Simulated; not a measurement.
# Ni4Sb4Se4, PBE: a self-consistent calculation at fixed positions

Program: an electronic-structure code (development build), plane waves with its own PAW datasets. The cell is a known structure type with other elements put in, then strained and with its atoms displaced. It was generated, and needn't be a real material.

## Input

Lengths are in Å, energies in eV and positions fractional. Keys for the starting density, mixing and convergence are left out.

```yaml
crystal:
  lattice:
    - [6.113202, 0.007679, 0.004603]
    - [0.007679, 6.092283, 0.014254]
    - [0.004603, 0.014254, 6.103788]
  atoms:
    - { symbol: Ni, position: [0.993898, 0.278926, 0.008086] }
    - { symbol: Ni, position: [0.013786, 0.71697, 0.514298] }
    - { symbol: Ni, position: [0.512317, 0.275822, 0.501407] }
    - { symbol: Ni, position: [0.49535, 0.734037, 0.020919] }
    - { symbol: Sb, position: [0.399366, 0.623926, 0.365194] }
    - { symbol: Sb, position: [0.591669, 0.359635, 0.873991] }
    - { symbol: Sb, position: [0.124849, 0.611173, 0.872605] }
    - { symbol: Sb, position: [0.873251, 0.40069, 0.374689] }
    - { symbol: Se, position: [0.626712, 0.862784, 0.614654] }
    - { symbol: Se, position: [0.360075, 0.118563, 0.127004] }
    - { symbol: Se, position: [0.89423, 0.861718, 0.134962] }
    - { symbol: Se, position: [0.142959, 0.131882, 0.625762] }
kpoints:
  mp_grid: { grid: [3, 3, 3], shift: [0.5, 0.0, 0.5] }
magnetization:
  spin_polarized: false
scf:
  occupations: { method: fermi_dirac }
  lower_state_search: "off"
hamiltonian:
  pseudopotentials: { kind: paw }
  xc: pbe
basis:
  ecutwfc: 420
```

## Result

- Free energy: -71174.4231 eV per cell, -5931.2019 eV per atom (its zero depends on the PAW datasets)
- Energy extrapolated to zero smearing: -71174.3341 eV per cell
- Valence electrons: 196
- k-points at the start of the run: 14
- Spin: not polarised

Electrons near each atom are the smooth valence density's integral over a sphere (radii in Å: Ni 1.38, Sb 1.40, Se 1.40). The spheres may overlap, only waves up to 11 Å⁻¹ are summed, and the values aren't ionic charges.

| Atom | Electrons |
|---|---|
| Ni 1 | 17.82 |
| Ni 2 | 17.96 |
| Ni 3 | 17.94 |
| Ni 4 | 17.87 |
| Sb 5 | 13.36 |
| Sb 6 | 13.22 |
| Sb 7 | 13.31 |
| Sb 8 | 13.29 |
| Se 9 | 15.02 |
| Se 10 | 15.05 |
| Se 11 | 15.00 |
| Se 12 | 14.94 |

Long-wave Fourier components of the smooth valence density, as its integral over the cell times exp(-iG·r), in electrons:

| h k l | d, Å | Re | Im |
|---|---|---|---|
| 1 0 0 | 6.113 | -2.00 | -3.66 |
| 0 0 1 | 6.104 | -1.08 | -3.12 |
| 0 1 0 | 6.092 | -9.55 | 1.47 |
| 1 0 1 | 4.323 | 3.76 | -2.96 |
| 0 1 1 | 4.322 | 5.45 | -1.72 |
| 1 1 0 | 4.321 | -6.65 | -0.90 |
| 1 0 -1 | 4.316 | -0.40 | -4.48 |
| 1 -1 0 | 4.310 | 2.84 | -4.26 |
| 0 1 -1 | 4.302 | -1.94 | -1.56 |
| 1 1 1 | 3.534 | -3.77 | -26.4 |
| 1 -1 -1 | 3.524 | 0.49 | 28.2 |
| 1 1 -1 | 3.519 | 5.67 | -23.3 |
| 1 -1 1 | 3.517 | -1.34 | 26.2 |
| 2 0 0 | 3.057 | 58.6 | -2.52 |

This state isn't known to be the ground state.
